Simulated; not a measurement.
# O4Ho4Se2, r2SCAN +U: a self-consistent calculation at fixed positions

Program: an electronic-structure code (development build), plane waves with its own PAW datasets. The cell matches entry 2310836 of the Crystallography Open Database, at 0.995 times its volume per atom.

## Input

Lengths are in Å, energies in eV and positions fractional. Keys for the starting density, mixing and convergence are left out.

```yaml
crystal:
  lattice:
    - [1.900313, 3.29144, 0.0]
    - [-1.900313, 3.29144, 6.754671]
    - [3.800626, 0.0, 6.754671]
  atoms:
    - { symbol: O, position: [0.19, 0.4767, 0.1433], spin: 0.0 }
    - { symbol: O, position: [0.69, 0.9767, 0.6433], spin: 0.0 }
    - { symbol: O, position: [0.31, 0.0233, 0.3567], spin: 0.0 }
    - { symbol: O, position: [0.81, 0.5233, 0.8567], spin: 0.0 }
    - { symbol: Ho, position: [0.355, 0.3117, 0.9783], spin: 4.0 }
    - { symbol: Ho, position: [0.855, 0.8117, 0.4783], spin: 4.0 }
    - { symbol: Ho, position: [0.145, 0.1883, 0.5217], spin: 4.0 }
    - { symbol: Ho, position: [0.645, 0.6883, 0.0217], spin: 4.0 }
    - { symbol: Se, position: [0.0, 0.0, 0.0], spin: 0.0 }
    - { symbol: Se, position: [0.5, 0.5, 0.5], spin: 0.0 }
kpoints:
  mp_grid: { grid: [5, 3, 3], shift: [0.5, 0.0, 0.0] }
magnetization:
  spin_polarized: true
scf:
  occupations: { method: fermi_dirac }
  lower_state_search: full
hamiltonian:
  pseudopotentials: { kind: paw }
  xc: r2scan
  hubbard:
    projectors: all-electron-ortho-atomic
    sites: [{ species: Ho, l: f, u_eff: 5.51 }]
    double_counting: amf
basis:
  ecutwfc: 500
```

## Result

- Free energy: -58602.4935 eV per cell, -5860.2493 eV per atom (its zero depends on the PAW datasets)
- Energy extrapolated to zero smearing: -58602.4935 eV per cell
- Valence electrons: 140
- k-points at the start of the run: 23 (the crystal's symmetry wasn't imposed)
- Spin: collinear
- Total spin moment of the cell: about 0.0 μB

Electrons near each atom are the smooth valence density's integral over a sphere (radii in Å: O 0.95, Ho 1.40, Se 1.40). The spheres may overlap, only waves up to 11 Å⁻¹ are summed, and the values aren't ionic charges. The spin moments are the program's own, from other spheres that don't overlap.

| Atom | Electrons | Spin moment, μB |
|---|---|---|
| O 1 | 5.78 | 0.00 |
| O 2 | 5.78 | 0.00 |
| O 3 | 5.78 | 0.00 |
| O 4 | 5.78 | 0.00 |
| Ho 5 | 18.87 | 1.99 |
| Ho 6 | 18.87 | 1.99 |
| Ho 7 | 18.87 | -1.99 |
| Ho 8 | 18.87 | -1.99 |
| Se 9 | 15.31 | 0.00 |
| Se 10 | 15.31 | 0.00 |

Long-wave Fourier components of the smooth valence density, as its integral over the cell times exp(-iG·r), in electrons:

| h k l | d, Å | Re | Im |
|---|---|---|---|
| 0 1 1 | 6.755 | -5.76 | 0.00 |
| 0 2 2 | 3.377 | -25.7 | 0.00 |
| 1 1 0 | 3.291 | -15.0 | 0.00 |
| 0 1 -1 | 3.291 | -15.1 | 0.00 |
| 1 0 1 | 3.291 | -15.0 | 0.00 |
| 1 2 1 | 2.959 | 68.9 | 0.00 |
| 1 0 -1 | 2.959 | 1.32 | 0.00 |
| 0 0 2 | 2.959 | 68.9 | 0.00 |
| 1 1 2 | 2.959 | 1.32 | 0.00 |
| 0 2 0 | 2.959 | 1.35 | 0.00 |
| 1 -1 0 | 2.959 | 68.9 | 0.00 |
| 1 3 2 | 2.357 | 31.5 | 0.00 |
| 1 -1 -2 | 2.357 | 42.6 | 0.00 |
| 1 2 3 | 2.357 | 42.6 | 0.00 |

This state isn't known to be the ground state. An open f shell has many self-consistent states, and a run often ends in a higher one.
